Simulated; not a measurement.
# Ni2Cl2O6, r2SCAN: a self-consistent calculation at fixed positions

Program: an electronic-structure code (development build), plane waves with its own PAW datasets. The cell is a known structure type with other elements put in, at an estimated volume. It was generated, and needn't be a real material.

## Input

Lengths are in Å, energies in eV and positions fractional. Keys for the starting density, mixing and convergence are left out.

```yaml
crystal:
  lattice:
    - [2.30405611, -1.64832378, -4.16711242]
    - [0.0, 2.8329478, -4.16711242]
    - [3.20590805, 1.64832378, 4.16711242]
  atoms:
    - { symbol: Ni, position: [0.1553, 0.1553, 0.4659], spin: 2.0 }
    - { symbol: Ni, position: [0.8447, 0.8447, 0.5341], spin: -2.0 }
    - { symbol: Cl, position: [0.367, 0.367, 0.101], spin: 0.0 }
    - { symbol: Cl, position: [0.633, 0.633, 0.899], spin: 0.0 }
    - { symbol: O, position: [0.553, 0.96, 0.713], spin: 0.0 }
    - { symbol: O, position: [0.2, 0.553, 0.713], spin: 0.0 }
    - { symbol: O, position: [0.96, 0.2, 0.713], spin: 0.0 }
    - { symbol: O, position: [0.447, 0.04, 0.287], spin: 0.0 }
    - { symbol: O, position: [0.8, 0.447, 0.287], spin: 0.0 }
    - { symbol: O, position: [0.04, 0.8, 0.287], spin: 0.0 }
kpoints:
  mp_grid: { grid: [4, 4, 4], shift: [0.0, 0.0, 0.5] }
magnetization:
  spin_polarized: true
scf:
  occupations: { method: gaussian, width: 0.0174 }
hamiltonian:
  pseudopotentials: { kind: paw }
  xc: r2scan
basis:
  ecutwfc: 500
```

## Result

- Free energy: -17251.0455 eV per cell, -1725.1046 eV per atom (its zero depends on the PAW datasets)
- Energy extrapolated to zero smearing: -17251.0455 eV per cell
- Valence electrons: 86
- k-points at the start of the run: 12
- Spin: collinear
- Total spin moment of the cell: about 0.0 μB

Electrons near each atom are the smooth valence density's integral over a sphere (radii in Å: Ni 1.38, Cl 1.28, O 0.95). The spheres may overlap, only waves up to 11 Å⁻¹ are summed, and the values aren't ionic charges. The spin moments are the program's own, from other spheres that don't overlap.

| Atom | Electrons | Spin moment, μB |
|---|---|---|
| Ni 1 | 19.06 | 0.24 |
| Ni 2 | 19.06 | -0.24 |
| Cl 3 | 6.01 | -0.56 |
| Cl 4 | 6.01 | 0.56 |
| O 5 | 5.57 | 0.17 |
| O 6 | 5.57 | 0.17 |
| O 7 | 5.57 | 0.17 |
| O 8 | 5.57 | -0.17 |
| O 9 | 5.57 | -0.17 |
| O 10 | 5.57 | -0.17 |

Long-wave Fourier components of the smooth valence density, as its integral over the cell times exp(-iG·r), in electrons:

| h k l | d, Å | Re | Im |
|---|---|---|---|
| 0 0 1 | 4.679 | -29.6 | 0.00 |
| 0 1 0 | 4.167 | 14.1 | 0.00 |
| 1 1 -1 | 4.167 | 14.1 | 0.00 |
| 1 0 0 | 4.167 | 14.1 | 0.00 |
| 1 1 0 | 3.706 | -16.0 | 0.00 |
| 0 1 -1 | 3.706 | -16.0 | 0.00 |
| 1 0 -1 | 3.706 | -16.0 | 0.00 |
| 0 1 1 | 2.735 | -21.7 | 0.00 |
| 1 0 1 | 2.735 | -21.7 | 0.00 |
| 1 1 -2 | 2.735 | -21.7 | 0.00 |
| 1 2 -1 | 2.519 | 18.9 | 0.00 |
| 1 -1 0 | 2.519 | 18.9 | 0.00 |
| 2 1 -1 | 2.519 | 18.9 | 0.00 |
| 0 1 -2 | 2.361 | 5.04 | 0.00 |

This state isn't known to be the ground state.
